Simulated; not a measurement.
# TaTl2, HSE06 with spin-orbit coupling: a self-consistent calculation at fixed positions

Program: an electronic-structure code (development build), plane waves with its own PAW datasets. The cell is a known structure type with other elements put in, at an estimated volume. It was generated, and needn't be a real material.

## Input

Lengths are in Å, energies in eV and positions fractional. Keys for the starting density, mixing and convergence are left out.

```yaml
crystal:
  lattice:
    - [-1.818097, 3.13543, 0.0]
    - [1.818097, 0.0, 12.422466]
    - [1.818097, 3.13543, 0.0]
  atoms:
    - { symbol: Ta, position: [0.92, 0.0, 0.92] }
    - { symbol: Tl, position: [0.3584, 0.1928, 0.1656] }
    - { symbol: Tl, position: [0.1656, 0.8072, 0.3584] }
kpoints:
  mp_grid: { grid: [4, 1, 4], shift: [0, 0, 0] }
magnetization:
  noncollinear: true
  spin_orbit: true
scf:
  occupations: { method: fermi_dirac }
hamiltonian:
  pseudopotentials: { kind: paw_fr }
  xc: hse06
basis:
  ecutwfc: 420
```

## Result

The hybrid ran on the mesh above. Its free energy and density were then corrected to a 6×2×6 mesh, by adding the change that a PBE run showed between the two meshes.

- Free energy: -32847.8359 eV per cell, -10949.2786 eV per atom (its zero depends on the PAW datasets)
- Valence electrons: 39
- k-points at the start of the run: 7
- Spin: spinor wavefunctions, with every site's spin moment under 0.01 μB

Electrons near each atom are the smooth valence density's integral over a sphere (radii in Å: Ta 1.40, Tl 1.40). The spheres may overlap, only waves up to 11 Å⁻¹ are summed, and the values aren't ionic charges.

| Atom | Electrons |
|---|---|
| Ta 1 | 10.64 |
| Tl 2 | 11.24 |
| Tl 3 | 11.24 |

Long-wave Fourier components of the smooth valence density, as its integral over the cell times exp(-iG·r), in electrons:

| h k l | d, Å | Re | Im |
|---|---|---|---|
| 0 1 0 | 12.422 | 21.1 | 0.00 |
| 0 2 0 | 6.211 | -5.71 | 0.00 |
| 0 3 0 | 4.141 | -7.28 | 0.00 |
| 1 0 1 | 3.135 | -10.7 | 7.80 |
| 0 0 1 | 3.121 | 4.90 | -8.59 |
| 0 1 1 | 3.121 | 4.90 | -8.59 |
| 1 0 0 | 3.121 | 4.90 | -8.59 |
| 1 -1 0 | 3.121 | 4.90 | -8.59 |
| 0 4 0 | 3.106 | 8.60 | 0.00 |
| 1 1 1 | 3.040 | -1.44 | 6.15 |
| 1 -1 1 | 3.040 | -1.44 | 6.15 |
| 0 1 -1 | 2.941 | 5.63 | -6.24 |
| 0 2 1 | 2.941 | 5.63 | 6.23 |
| 1 1 0 | 2.941 | 5.63 | 6.24 |

A later search on this cell and these settings reached a lower state, so the state above isn't the ground state.
